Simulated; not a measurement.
# CrO3Bi, PBE +U: a self-consistent calculation at fixed positions

Program: an electronic-structure code (development build), plane waves with its own PAW datasets. The cell is a known structure type with other elements put in, at an estimated volume. It was generated, and needn't be a real material.

## Input

Lengths are in Å, energies in eV and positions fractional. Keys for the starting density, mixing and convergence are left out.

```yaml
crystal:
  lattice:
    - [3.84297603, 0.0, 0.0]
    - [0.0, 3.84297603, 0.0]
    - [0.0, 0.0, 3.84297603]
  atoms:
    - { symbol: Cr, position: [0.0, 0.0, 0.0], spin: 3.0 }
    - { symbol: O, position: [0.5, 0.0, 0.0] }
    - { symbol: O, position: [0.0, 0.5, 0.0] }
    - { symbol: O, position: [0.0, 0.0, 0.5] }
    - { symbol: Bi, position: [0.5, 0.5, 0.5] }
kpoints:
  mp_grid: { grid: [5, 5, 5], shift: [0.0, 0.0, 0.0] }
magnetization:
  spin_polarized: true
scf:
  occupations: { method: fermi_dirac }
hamiltonian:
  pseudopotentials: { kind: paw }
  xc: pbe
  hubbard:
    sites: [{ species: Cr, l: d, u_eff: 4.51 }]
    projectors: all-electron-ortho-atomic
basis:
  ecutwfc: 420
```

## Result

- Free energy: -17473.4873 eV per cell, -3494.6975 eV per atom (its zero depends on the PAW datasets)
- Energy extrapolated to zero smearing: -17473.4870 eV per cell
- Valence electrons: 47
- k-points at the start of the run: 10
- Spin: collinear
- Total spin moment of the cell: about 3.0 μB

Electrons near each atom are the smooth valence density's integral over a sphere (radii in Å: Cr 1.40, O 0.95, Bi 1.40). The spheres may overlap, only waves up to 11 Å⁻¹ are summed, and the values aren't ionic charges. The spin moments are the program's own, from other spheres that don't overlap.

| Atom | Electrons | Spin moment, μB |
|---|---|---|
| Cr 1 | 14.64 | 2.34 |
| O 2 | 5.73 | 0.00 |
| O 3 | 5.73 | 0.00 |
| O 4 | 5.73 | 0.00 |
| Bi 5 | 12.41 | 0.03 |

Eigenvalues of the Hubbard occupation matrices (spin up; spin down):

- Cr 1 3d: 0.30 0.30 0.98 0.98 0.98; 0.09 0.09 0.09 0.24 0.24

Long-wave Fourier components of the smooth valence density, as the integral over the cell of the density times exp(-iG·r), in electrons:

| h k l | d, Å | Re | Im |
|---|---|---|---|
| 0 0 1 | 3.843 | 6.04 | 0.00 |
| 0 1 0 | 3.843 | 6.04 | 0.00 |
| 1 0 0 | 3.843 | 6.04 | 0.00 |
| 0 1 1 | 2.717 | 11.4 | 0.00 |
| 0 1 -1 | 2.717 | 11.4 | 0.00 |
| 1 0 1 | 2.717 | 11.4 | 0.00 |
| 1 0 -1 | 2.717 | 11.4 | 0.00 |
| 1 1 0 | 2.717 | 11.4 | 0.00 |
| 1 -1 0 | 2.717 | 11.4 | 0.00 |
| 1 1 1 | 2.219 | -8.36 | 0.00 |
| 1 1 -1 | 2.219 | -8.36 | 0.00 |
| 1 -1 1 | 2.219 | -8.36 | 0.00 |
| 1 -1 -1 | 2.219 | -8.36 | 0.00 |
| 0 0 2 | 1.921 | 19.0 | 0.00 |

This state isn't known to be the ground state.
